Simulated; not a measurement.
# Au12Ir4, r2SCAN: a self-consistent calculation at fixed positions

Program: an electronic-structure code (development build), plane waves with its own PAW datasets. The cell is disordered. It was generated, and needn't be a real material.

## Input

Lengths are in Å, energies in eV and positions fractional. Keys for the starting density, mixing and convergence are left out.

```yaml
crystal:
  lattice:
    - [7.068763, 1.154271, 0.287184]
    - [0.948814, 6.548353, 0.822343]
    - [0.364833, -0.07135, 6.49964]
  atoms:
    - { symbol: Au, position: [0.340899, 0.791807, 0.317914] }
    - { symbol: Au, position: [0.301613, 0.625486, 0.985918] }
    - { symbol: Au, position: [0.121322, 0.077848, 0.561118] }
    - { symbol: Au, position: [0.758577, 0.272976, 0.450217] }
    - { symbol: Au, position: [0.969252, 0.952226, 0.256796] }
    - { symbol: Au, position: [0.750937, 0.622395, 0.204425] }
    - { symbol: Au, position: [0.960709, 0.885356, 0.871902] }
    - { symbol: Au, position: [0.037617, 0.363543, 0.836027] }
    - { symbol: Au, position: [0.113911, 0.427161, 0.316398] }
    - { symbol: Au, position: [0.5938, 0.996607, 0.351481] }
    - { symbol: Au, position: [0.329124, 0.145573, 0.068676] }
    - { symbol: Au, position: [0.601267, 0.863633, 0.869183] }
    - { symbol: Ir, position: [0.873471, 0.696256, 0.569931] }
    - { symbol: Ir, position: [0.637586, 0.301351, 0.053888] }
    - { symbol: Ir, position: [0.395804, 0.254674, 0.636905] }
    - { symbol: Ir, position: [0.534833, 0.590508, 0.643961] }
kpoints:
  mp_grid: { grid: [3, 3, 3], shift: [0.5, 0.0, 0.5] }
magnetization:
  spin_polarized: false
scf:
  occupations: { method: fermi_dirac, width: 0.0147 }
  lower_state_search: "off"
hamiltonian:
  pseudopotentials: { kind: paw }
  xc: r2scan
basis:
  ecutwfc: 500
```

## Result

- Free energy: -205745.7764 eV per cell, -12859.1110 eV per atom (its zero depends on the PAW datasets)
- Energy extrapolated to zero smearing: -205745.7708 eV per cell
- Valence electrons: 296
- k-points at the start of the run: 14
- Spin: not polarised

Electrons near each atom are the smooth valence density's integral over a sphere (radii in Å: Au 1.40, Ir 1.40). The spheres may overlap, only waves up to 11 Å⁻¹ are summed, and the values aren't ionic charges.

| Atom | Electrons |
|---|---|
| Au 1 | 18.09 |
| Au 2 | 17.93 |
| Au 3 | 18.08 |
| Au 4 | 18.08 |
| Au 5 | 18.10 |
| Au 6 | 18.01 |
| Au 7 | 17.99 |
| Au 8 | 17.86 |
| Au 9 | 17.94 |
| Au 10 | 18.16 |
| Au 11 | 18.06 |
| Au 12 | 18.00 |
| Ir 13 | 15.93 |
| Ir 14 | 15.70 |
| Ir 15 | 15.77 |
| Ir 16 | 15.86 |

Long-wave Fourier components of the smooth valence density, as its integral over the cell times exp(-iG·r), in electrons:

| h k l | d, Å | Re | Im |
|---|---|---|---|
| 1 0 0 | 6.818 | -0.57 | 5.04 |
| 0 0 1 | 6.451 | -5.90 | -18.4 |
| 0 1 0 | 6.323 | 10.9 | 4.03 |
| 1 1 0 | 5.521 | -13.8 | -3.78 |
| 1 0 1 | 4.834 | -4.24 | -9.94 |
| 0 1 1 | 4.752 | -1.44 | 0.76 |
| 1 0 -1 | 4.551 | -13.6 | -13.0 |
| 1 1 1 | 4.502 | -2.50 | 8.72 |
| 0 1 -1 | 4.312 | -7.82 | 18.4 |
| 1 -1 0 | 4.074 | 16.0 | 1.66 |
| 1 1 -1 | 3.943 | -0.65 | 21.3 |
| 1 -1 -1 | 3.487 | 3.89 | -23.6 |
| 2 1 0 | 3.458 | -3.26 | 5.56 |
| 2 0 0 | 3.409 | 8.41 | -6.82 |

This state isn't known to be the ground state.
